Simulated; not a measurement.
# Cs3GaF6, r2SCAN: a self-consistent calculation at fixed positions

Program: an electronic-structure code (development build), plane waves with its own PAW datasets. The cell is strained, with displaced atoms. It was generated, and needn't be a real material.

## Input

Lengths are in Å, energies in eV and positions fractional. Keys for the starting density, mixing and convergence are left out.

```yaml
crystal:
  lattice:
    - [-0.158587, 4.774338, 4.880907]
    - [4.727178, -0.02687, 4.74919]
    - [4.714975, 4.630417, -0.014666]
  atoms:
    - { symbol: Cs, position: [0.721616, 0.786601, 0.759484], spin: 0.1 }
    - { symbol: Cs, position: [0.253737, 0.236774, 0.262343], spin: 0.1 }
    - { symbol: Cs, position: [0.993385, 0.040349, 0.983256], spin: 0.1 }
    - { symbol: Ga, position: [0.496554, 0.51591, 0.483827], spin: 0.1 }
    - { symbol: F, position: [0.303118, 0.751765, 0.687336], spin: 0.1 }
    - { symbol: F, position: [0.709555, 0.310984, 0.669282], spin: 0.1 }
    - { symbol: F, position: [0.698617, 0.319756, 0.264546], spin: 0.1 }
    - { symbol: F, position: [0.280208, 0.703376, 0.302698], spin: 0.1 }
    - { symbol: F, position: [0.712991, 0.678195, 0.28381], spin: 0.1 }
    - { symbol: F, position: [0.297681, 0.328602, 0.66623], spin: 0.1 }
kpoints:
  mp_grid: { grid: [3, 4, 4], shift: [0.0, 0.5, 0.5] }
magnetization:
  spin_polarized: true
scf:
  occupations: { method: fermi_dirac, width: 0.026 }
hamiltonian:
  pseudopotentials: { kind: paw }
  xc: r2scan
basis:
  ecutwfc: 500
total_charge: -1.0
```

## Result

- Free energy: -25710.0438 eV per cell, -2571.0044 eV per atom (its zero depends on the PAW datasets)
- Energy extrapolated to zero smearing: -25710.0405 eV per cell
- Valence electrons: 83
- k-points at the start of the run: 24
- Spin: collinear, with every site's spin moment under 0.01 μB

Electrons near each atom are the smooth valence density's integral over a sphere (radii in Å: Cs 1.40, Ga 1.40, F 0.96). The spheres may overlap, only waves up to 11 Å⁻¹ are summed, and the values aren't ionic charges.

| Atom | Electrons |
|---|---|
| Cs 1 | 6.69 |
| Cs 2 | 6.69 |
| Cs 3 | 6.75 |
| Ga 4 | 13.17 |
| F 5 | 6.72 |
| F 6 | 6.76 |
| F 7 | 6.75 |
| F 8 | 6.75 |
| F 9 | 6.76 |
| F 10 | 6.76 |

Long-wave Fourier components of the smooth valence density, as its integral over the cell times exp(-iG·r), in electrons:

| h k l | d, Å | Re | Im |
|---|---|---|---|
| 1 0 0 | 5.685 | -16.9 | -0.05 |
| 0 1 0 | 5.482 | -16.4 | 0.41 |
| 0 0 1 | 5.460 | -18.3 | -2.16 |
| 1 1 1 | 5.440 | -16.0 | -1.49 |
| 1 1 0 | 4.820 | 21.0 | -4.66 |
| 0 1 1 | 4.796 | 19.5 | 3.90 |
| 1 0 1 | 4.713 | 20.5 | 4.24 |
| 1 0 -1 | 3.451 | 13.2 | 2.82 |
| 1 -1 0 | 3.422 | 11.9 | 0.23 |
| 2 1 1 | 3.410 | 12.6 | -2.44 |
| 1 2 1 | 3.350 | 13.2 | 0.03 |
| 0 1 -1 | 3.330 | 14.5 | -4.98 |
| 1 1 2 | 3.304 | 11.6 | 0.98 |
| 2 1 0 | 2.953 | -2.24 | 0.29 |

This state isn't known to be the ground state.
